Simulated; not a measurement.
# Re4N8, PBE: a self-consistent calculation at fixed positions

Program: an electronic-structure code (development build), plane waves with its own PAW datasets. The cell matches entry 1552076 of the Crystallography Open Database, at 0.993 times its volume per atom.

## Input

Lengths are in Å, energies in eV and positions fractional. Keys for the starting density, mixing and convergence are left out.

```yaml
crystal:
  lattice:
    - [3.61705, 0.0, 0.0]
    - [0.0, 6.392243, 0.0]
    - [-1.807667, 0.0, 4.593735]
  atoms:
    - { symbol: Re, position: [0.3549, 0.34041, 0.19965] }
    - { symbol: Re, position: [0.6451, 0.84041, 0.30035] }
    - { symbol: Re, position: [0.6451, 0.65959, 0.80035] }
    - { symbol: Re, position: [0.3549, 0.15959, 0.69965] }
    - { symbol: "N", position: [0.194, 0.038, 0.0311] }
    - { symbol: "N", position: [0.806, 0.538, 0.4689] }
    - { symbol: "N", position: [0.806, 0.962, 0.9689] }
    - { symbol: "N", position: [0.194, 0.462, 0.5311] }
    - { symbol: "N", position: [0.259, 0.6381, 0.024] }
    - { symbol: "N", position: [0.741, 0.1381, 0.476] }
    - { symbol: "N", position: [0.741, 0.3619, 0.976] }
    - { symbol: "N", position: [0.259, 0.8619, 0.524] }
kpoints:
  mp_grid: { grid: [5, 3, 4], shift: [0.5, 0.0, 0.0] }
magnetization:
  spin_polarized: false
scf:
  occupations: { method: gaussian, width: 0.1643 }
  lower_state_search: "off"
hamiltonian:
  pseudopotentials: { kind: paw }
  xc: pbe
basis:
  ecutwfc: 420
```

## Result

- Free energy: -46542.3294 eV per cell, -3878.5274 eV per atom (its zero depends on the PAW datasets)
- Energy extrapolated to zero smearing: -46542.3261 eV per cell
- Valence electrons: 100
- k-points at the start of the run: 22
- Spin: not polarised

Electrons near each atom are the smooth valence density's integral over a sphere (radii in Å: Re 1.40, N 1.02). The spheres may overlap, only waves up to 11 Å⁻¹ are summed, and the values aren't ionic charges.

| Atom | Electrons |
|---|---|
| Re 1 | 14.37 |
| Re 2 | 14.37 |
| Re 3 | 14.37 |
| Re 4 | 14.37 |
| N 5 | 5.30 |
| N 6 | 5.30 |
| N 7 | 5.30 |
| N 8 | 5.30 |
| N 9 | 5.12 |
| N 10 | 5.12 |
| N 11 | 5.12 |
| N 12 | 5.12 |

Long-wave Fourier components of the smooth valence density, as its integral over the cell times exp(-iG·r), in electrons:

| h k l | d, Å | Re | Im |
|---|---|---|---|
| 0 1 1 | 3.730 | -2.04 | 0.00 |
| 0 1 -1 | 3.730 | -2.04 | 0.00 |
| 1 0 0 | 3.366 | -18.3 | 0.00 |
| 0 2 0 | 3.196 | -4.76 | 0.00 |
| 1 1 0 | 2.978 | -14.3 | 0.00 |
| 1 -1 0 | 2.978 | 14.3 | 0.00 |
| 1 1 -1 | 2.978 | -3.99 | 0.00 |
| 1 -1 -1 | 2.978 | -3.99 | 0.00 |
| 0 2 1 | 2.624 | 21.1 | 0.00 |
| 0 2 -1 | 2.624 | -21.1 | 0.00 |
| 1 0 -2 | 2.337 | 31.9 | 0.00 |
| 1 2 0 | 2.318 | 9.04 | 0.00 |
| 1 -2 0 | 2.318 | 9.04 | 0.00 |
| 1 2 -1 | 2.317 | 3.37 | 0.00 |

This state isn't known to be the ground state.
